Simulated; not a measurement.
# BrSr3O, B3LYP5: a self-consistent calculation at fixed positions

Program: an electronic-structure code (development build), plane waves with its own PAW datasets. The cell is a known structure type with other elements put in, at an estimated volume. It was generated, and needn't be a real material.

## Input

Lengths are in Å, energies in eV and positions fractional. Keys for the starting density, mixing and convergence are left out.

```yaml
crystal:
  lattice:
    - [5.212231, 0.0, 0.0]
    - [0.0, 5.212231, 0.0]
    - [0.0, 0.0, 5.212231]
  atoms:
    - { symbol: Br, position: [0.5, 0.5, 0.5] }
    - { symbol: Sr, position: [0.5, 0.0, 0.0] }
    - { symbol: Sr, position: [0.0, 0.5, 0.0] }
    - { symbol: Sr, position: [0.0, 0.0, 0.5] }
    - { symbol: O, position: [0.0, 0.0, 0.0] }
kpoints:
  mp_grid: { grid: [2, 2, 2], shift: [0, 0, 0] }
magnetization:
  spin_polarized: false
scf:
  occupations: { method: cold, width: 0.1884 }
hamiltonian:
  pseudopotentials: { kind: paw }
  xc: b3lyp5
basis:
  ecutwfc: 420
```

## Result

The hybrid ran on the mesh above. Its free energy and density were then corrected to a 4×4×4 mesh, by adding the change that a BLYP run showed between the two meshes.

- Free energy: -14017.5008 eV per cell, -2803.5002 eV per atom (its zero depends on the PAW datasets)
- Valence electrons: 43
- k-points at the start of the run: 4
- Spin: not polarised

Electrons near each atom are the smooth valence density's integral over a sphere (radii in Å: Br 1.40, Sr 1.40, O 0.95). The spheres may overlap, only waves up to 11 Å⁻¹ are summed, and the values aren't ionic charges.

| Atom | Electrons |
|---|---|
| Br 1 | 6.01 |
| Sr 2 | 8.07 |
| Sr 3 | 8.07 |
| Sr 4 | 8.07 |
| O 5 | 5.65 |

Long-wave Fourier components of the smooth valence density, as its integral over the cell times exp(-iG·r), in electrons:

| h k l | d, Å | Re | Im |
|---|---|---|---|
| 0 0 1 | 5.212 | 7.61 | 0.00 |
| 0 1 0 | 5.212 | 7.61 | 0.00 |
| 1 0 0 | 5.212 | 7.61 | 0.00 |
| 0 1 1 | 3.686 | 3.35 | 0.00 |
| 0 1 -1 | 3.686 | 3.35 | 0.00 |
| 1 0 1 | 3.686 | 3.35 | 0.00 |
| 1 0 -1 | 3.686 | 3.35 | 0.00 |
| 1 1 0 | 3.686 | 3.35 | 0.00 |
| 1 -1 0 | 3.686 | 3.35 | 0.00 |
| 1 1 1 | 3.009 | -12.1 | 0.00 |
| 1 1 -1 | 3.009 | -12.1 | 0.00 |
| 1 -1 1 | 3.009 | -12.1 | 0.00 |
| 1 -1 -1 | 3.009 | -12.1 | 0.00 |
| 0 0 2 | 2.606 | 17.9 | 0.00 |

This state isn't known to be the ground state.
